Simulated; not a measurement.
# Sr4Zn2O6Br2, a composed functional: a self-consistent calculation at fixed positions

Program: an electronic-structure code (development build), plane waves with its own PAW datasets. The cell is a known structure type with other elements put in, at an estimated volume. It was generated, and needn't be a real material.

## Input

Lengths are in Å, energies in eV and positions fractional. Keys for the starting density, mixing and convergence are left out.

```yaml
crystal:
  lattice:
    - [3.885218, 0.0, 0.0]
    - [0.0, 3.885218, 0.0]
    - [0.0, 0.0, 14.92614]
  atoms:
    - { symbol: Sr, position: [0.25, 0.25, 0.0913] }
    - { symbol: Sr, position: [0.75, 0.75, 0.9087] }
    - { symbol: Sr, position: [0.25, 0.25, 0.344] }
    - { symbol: Sr, position: [0.75, 0.75, 0.656] }
    - { symbol: Zn, position: [0.75, 0.75, 0.2126] }
    - { symbol: Zn, position: [0.25, 0.25, 0.7874] }
    - { symbol: O, position: [0.75, 0.25, 0.2311] }
    - { symbol: O, position: [0.25, 0.75, 0.2311] }
    - { symbol: O, position: [0.25, 0.75, 0.7689] }
    - { symbol: O, position: [0.75, 0.25, 0.7689] }
    - { symbol: O, position: [0.75, 0.75, 0.0759] }
    - { symbol: O, position: [0.25, 0.25, 0.9241] }
    - { symbol: Br, position: [0.75, 0.75, 0.42521] }
    - { symbol: Br, position: [0.25, 0.25, 0.57479] }
kpoints:
  mp_grid: { grid: [5, 5, 2], shift: [0.0, 0.0, 0.0] }
magnetization:
  spin_polarized: false
scf:
  occupations: { method: fermi_dirac }
  lower_state_search: "off"
hamiltonian:
  pseudopotentials: { kind: paw }
  xc: { exchange: r2scan, correlation: pbe }
total_charge: 2
basis:
  ecutwfc: 500
```

## Result

- Free energy: -29894.9965 eV per cell, -2135.3569 eV per atom (its zero depends on the PAW datasets)
- Energy extrapolated to zero smearing: -29894.7612 eV per cell
- Valence electrons: 112
- k-points at the start of the run: 12
- Spin: not polarised

Electrons near each atom are the smooth valence density's integral over a sphere (radii in Å: Sr 1.40, Zn 1.40, O 0.95, Br 1.40). The spheres may overlap, only waves up to 11 Å⁻¹ are summed, and the values aren't ionic charges.

| Atom | Electrons |
|---|---|
| Sr 1 | 7.98 |
| Sr 2 | 7.98 |
| Sr 3 | 8.04 |
| Sr 4 | 8.04 |
| Zn 5 | 11.91 |
| Zn 6 | 11.91 |
| O 7 | 5.60 |
| O 8 | 5.60 |
| O 9 | 5.60 |
| O 10 | 5.60 |
| O 11 | 5.55 |
| O 12 | 5.55 |
| Br 13 | 6.10 |
| Br 14 | 6.10 |

Long-wave Fourier components of the smooth valence density, as its integral over the cell times exp(-iG·r), in electrons:

| h k l | d, Å | Re | Im |
|---|---|---|---|
| 0 0 1 | 14.926 | 12.2 | 0.00 |
| 0 0 2 | 7.463 | -27.8 | 0.00 |
| 0 0 3 | 4.975 | -9.07 | 0.00 |
| 0 1 1 | 3.760 | 10.1 | 0.00 |
| 0 1 -1 | 3.760 | -10.1 | 0.00 |
| 1 0 1 | 3.760 | 10.1 | 0.00 |
| 1 0 -1 | 3.760 | -10.1 | 0.00 |
| 0 0 4 | 3.732 | 6.88 | 0.00 |
| 0 1 2 | 3.446 | 10.4 | 0.00 |
| 0 1 -2 | 3.446 | -10.4 | 0.00 |
| 1 0 2 | 3.446 | 10.4 | 0.00 |
| 1 0 -2 | 3.446 | -10.4 | 0.00 |
| 0 1 3 | 3.062 | -9.02 | 0.00 |
| 0 1 -3 | 3.062 | 9.02 | 0.00 |

This state isn't known to be the ground state.
